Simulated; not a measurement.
# Co4La2, a composed functional: a self-consistent calculation at fixed positions

Program: an electronic-structure code (development build), plane waves with its own PAW datasets. The cell is a known structure type with other elements put in, at an estimated volume. It was generated, and needn't be a real material.

## Input

Lengths are in Å, energies in eV and positions fractional. Keys for the starting density, mixing and convergence are left out.

```yaml
crystal:
  lattice:
    - [0.0, 3.768543, 3.768543]
    - [3.768543, 0.0, 3.768543]
    - [3.768543, 3.768543, 0.0]
  atoms:
    - { symbol: Co, position: [0.625, 0.625, 0.625] }
    - { symbol: Co, position: [0.125, 0.625, 0.625] }
    - { symbol: Co, position: [0.625, 0.625, 0.125] }
    - { symbol: Co, position: [0.625, 0.125, 0.625] }
    - { symbol: La, position: [0.0, 0.0, 0.0] }
    - { symbol: La, position: [0.25, 0.25, 0.25] }
kpoints:
  mp_grid: { grid: [3, 3, 3], shift: [0, 0, 0] }
magnetization:
  spin_polarized: false
scf:
  occupations: { method: fermi_dirac, width: 0.0141 }
hamiltonian:
  pseudopotentials: { kind: paw }
  xc: { exchange: pbe, correlation: pbe, exx: { coeff: 0.058 } }
basis:
  ecutwfc: 420
```

## Result

The hybrid ran on the mesh above. Its free energy and density were then corrected to a 4×4×4 mesh, by adding the change that a PBE run showed between the two meshes.

- Free energy: -33003.2400 eV per cell, -5500.5400 eV per atom (its zero depends on the PAW datasets)
- Valence electrons: 90
- k-points at the start of the run: 4
- Spin: not polarised

Electrons near each atom are the smooth valence density's integral over a sphere (radii in Å: Co 1.39, La 1.40). The spheres may overlap, only waves up to 11 Å⁻¹ are summed, and the values aren't ionic charges.

| Atom | Electrons |
|---|---|
| Co 1 | 16.57 |
| Co 2 | 16.57 |
| Co 3 | 16.57 |
| Co 4 | 16.57 |
| La 5 | 8.51 |
| La 6 | 8.51 |

Long-wave Fourier components of the smooth valence density, as its integral over the cell times exp(-iG·r), in electrons:

| h k l | d, Å | Re | Im |
|---|---|---|---|
| 0 0 1 | 4.351 | -14.2 | 14.2 |
| 0 1 0 | 4.351 | -14.2 | 14.2 |
| 1 0 0 | 4.351 | -14.2 | 14.2 |
| 1 1 1 | 4.351 | -14.2 | -14.2 |
| 0 1 -1 | 2.665 | 6.27 | 0.00 |
| 1 0 -1 | 2.665 | 6.27 | 0.00 |
| 1 1 2 | 2.665 | 6.27 | 0.00 |
| 1 2 1 | 2.665 | 6.27 | 0.00 |
| 1 -1 0 | 2.665 | 6.27 | 0.00 |
| 2 1 1 | 2.665 | 6.27 | 0.00 |
| 0 1 2 | 2.272 | 17.2 | 17.2 |
| 0 2 1 | 2.272 | 17.2 | 17.2 |
| 1 0 2 | 2.272 | 17.2 | 17.2 |
| 1 1 -1 | 2.272 | 17.2 | -17.2 |

This state isn't known to be the ground state.
